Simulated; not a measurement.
# Ba2YbReO6, PBE: a self-consistent calculation at fixed positions

Program: an electronic-structure code (development build), plane waves with its own PAW datasets. The cell is disordered. It was generated, and needn't be a real material.

## Input

Lengths are in Å, energies in eV and positions fractional. Keys for the starting density, mixing and convergence are left out.

```yaml
crystal:
  lattice:
    - [5.249236, 0.220286, -0.179552]
    - [0.621009, 4.418128, -0.990931]
    - [0.175651, 0.579303, 6.467425]
  atoms:
    - { symbol: Ba, position: [0.895342, 0.807532, 0.0569] }
    - { symbol: Ba, position: [0.335767, 0.648889, 0.642186] }
    - { symbol: Yb, position: [0.337502, 0.206045, 0.994612] }
    - { symbol: Re, position: [0.767571, 0.117895, 0.499519] }
    - { symbol: O, position: [0.916763, 0.417867, 0.736255] }
    - { symbol: O, position: [0.65791, 0.413762, 0.195235] }
    - { symbol: O, position: [0.167196, 0.494759, 0.297701] }
    - { symbol: O, position: [0.371336, 0.741406, 0.179623] }
    - { symbol: O, position: [0.875712, 0.548193, 0.404013] }
    - { symbol: O, position: [0.753651, 0.313386, 0.924852] }
kpoints:
  mp_grid: { grid: [4, 4, 3], shift: [0.0, 0.5, 0.5] }
magnetization:
  spin_polarized: false
scf:
  occupations: { method: fermi_dirac }
  lower_state_search: "off"
hamiltonian:
  pseudopotentials: { kind: paw }
  xc: pbe
basis:
  ecutwfc: 420
```

## Result

- Free energy: -39952.5843 eV per cell, -3995.2584 eV per atom (its zero depends on the PAW datasets)
- Energy extrapolated to zero smearing: -39952.4597 eV per cell
- Valence electrons: 95
- k-points at the start of the run: 24
- Spin: not polarised

Electrons near each atom are the smooth valence density's integral over a sphere (radii in Å: Ba 1.40, Yb 1.40, Re 1.40, O 0.95). The spheres may overlap, only waves up to 11 Å⁻¹ are summed, and the values aren't ionic charges.

| Atom | Electrons |
|---|---|
| Ba 1 | 7.61 |
| Ba 2 | 7.49 |
| Yb 3 | 22.17 |
| Re 4 | 13.27 |
| O 5 | 5.56 |
| O 6 | 5.47 |
| O 7 | 5.55 |
| O 8 | 5.49 |
| O 9 | 5.48 |
| O 10 | 5.57 |

Long-wave Fourier components of the smooth valence density, as the integral over the cell of the density times exp(-iG·r), in electrons:

| h k l | d, Å | Re | Im |
|---|---|---|---|
| 0 0 1 | 6.443 | 13.5 | -6.94 |
| 1 0 0 | 5.167 | -3.02 | 0.52 |
| 0 1 0 | 4.456 | -9.26 | -19.7 |
| 1 0 1 | 4.071 | -13.0 | -16.3 |
| 1 0 -1 | 3.991 | -10.5 | -19.9 |
| 0 1 -1 | 3.905 | -3.00 | -16.5 |
| 1 1 0 | 3.732 | -3.55 | 7.08 |
| 0 1 1 | 3.464 | 9.59 | -8.83 |
| 1 1 -1 | 3.367 | -20.0 | -0.63 |
| 0 0 2 | 3.221 | 17.6 | -2.10 |
| 1 1 1 | 3.108 | -11.8 | -1.05 |
| 1 -1 0 | 3.103 | -7.64 | -7.16 |
| 1 -1 1 | 2.913 | 15.3 | -23.2 |
| 0 1 -2 | 2.785 | 9.80 | -16.5 |

This state isn't known to be the ground state.
